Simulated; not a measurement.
# CuCdNa2O2, LDA +U: a self-consistent calculation at fixed positions

Program: an electronic-structure code (development build), plane waves with its own PAW datasets. The cell is a known structure type with other elements put in, then strained and with its atoms displaced. It was generated, and needn't be a real material.

## Input

Lengths are in Å, energies in eV and positions fractional. Keys for the starting density, mixing and convergence are left out.

```yaml
crystal:
  lattice:
    - [-0.03524, 4.112622, 0.034018]
    - [4.07367, -0.03524, 0.003477]
    - [2.014839, 1.995879, -5.186859]
  atoms:
    - { symbol: Cu, position: [0.992796, 0.989042, 0.004865] }
    - { symbol: Cd, position: [0.585354, 0.577263, 0.839069] }
    - { symbol: Na, position: [0.262906, 0.759324, 0.468303] }
    - { symbol: Na, position: [0.765376, 0.267493, 0.468441] }
    - { symbol: O, position: [0.837754, 0.842227, 0.328931] }
    - { symbol: O, position: [0.159351, 0.154849, 0.682932] }
kpoints:
  mp_grid: { grid: [5, 5, 4], shift: [0.0, 0.5, 0.5] }
magnetization:
  spin_polarized: true
scf:
  occupations: { method: fermi_dirac }
hamiltonian:
  pseudopotentials: { kind: paw }
  xc: lda
  hubbard:
    projectors: all-electron-ortho-atomic
    sites: [{ species: Cu, l: d, u_eff: 2.25 }]
    double_counting: amf
basis:
  ecutwfc: 420
```

## Result

- Free energy: -18716.7484 eV per cell, -3119.4581 eV per atom (its zero depends on the PAW datasets)
- Energy extrapolated to zero smearing: -18716.7073 eV per cell
- Valence electrons: 69
- k-points at the start of the run: 50
- Spin: collinear, with every site's spin moment under 0.01 μB

Electrons near each atom are the smooth valence density's integral over a sphere (radii in Å: Cu 1.40, Cd 1.40, Na 1.40, O 0.95). The spheres may overlap, only waves up to 11 Å⁻¹ are summed, and the values aren't ionic charges.

| Atom | Electrons |
|---|---|
| Cu 1 | 19.94 |
| Cd 2 | 18.66 |
| Na 3 | 8.71 |
| Na 4 | 8.73 |
| O 5 | 5.74 |
| O 6 | 5.67 |

Eigenvalues of the Hubbard occupation matrices (spin up; spin down):

- Cu 1 3d: 0.76 0.99 0.99 0.99 1.00; 0.76 0.99 0.99 0.99 1.00

Long-wave Fourier components of the smooth valence density, as its integral over the cell times exp(-iG·r), in electrons:

| h k l | d, Å | Re | Im |
|---|---|---|---|
| 0 0 1 | 5.205 | 5.81 | 11.1 |
| 1 0 0 | 3.846 | 8.19 | 8.69 |
| 1 0 1 | 3.803 | 7.43 | -6.99 |
| 0 1 0 | 3.796 | 7.53 | 8.37 |
| 0 1 1 | 3.791 | 8.03 | -7.23 |
| 1 -1 0 | 2.919 | 23.1 | -0.95 |
| 1 1 1 | 2.869 | 22.8 | 0.55 |
| 1 0 -1 | 2.674 | 4.96 | 13.1 |
| 0 1 -1 | 2.644 | 4.74 | 13.1 |
| 0 1 2 | 2.639 | 4.63 | -11.7 |
| 1 0 2 | 2.631 | 4.45 | -11.8 |
| 0 0 2 | 2.603 | 15.0 | 15.4 |
| 1 -1 -1 | 2.557 | 27.5 | -12.9 |
| 1 -1 1 | 2.535 | 28.8 | 11.5 |

This state isn't known to be the ground state.
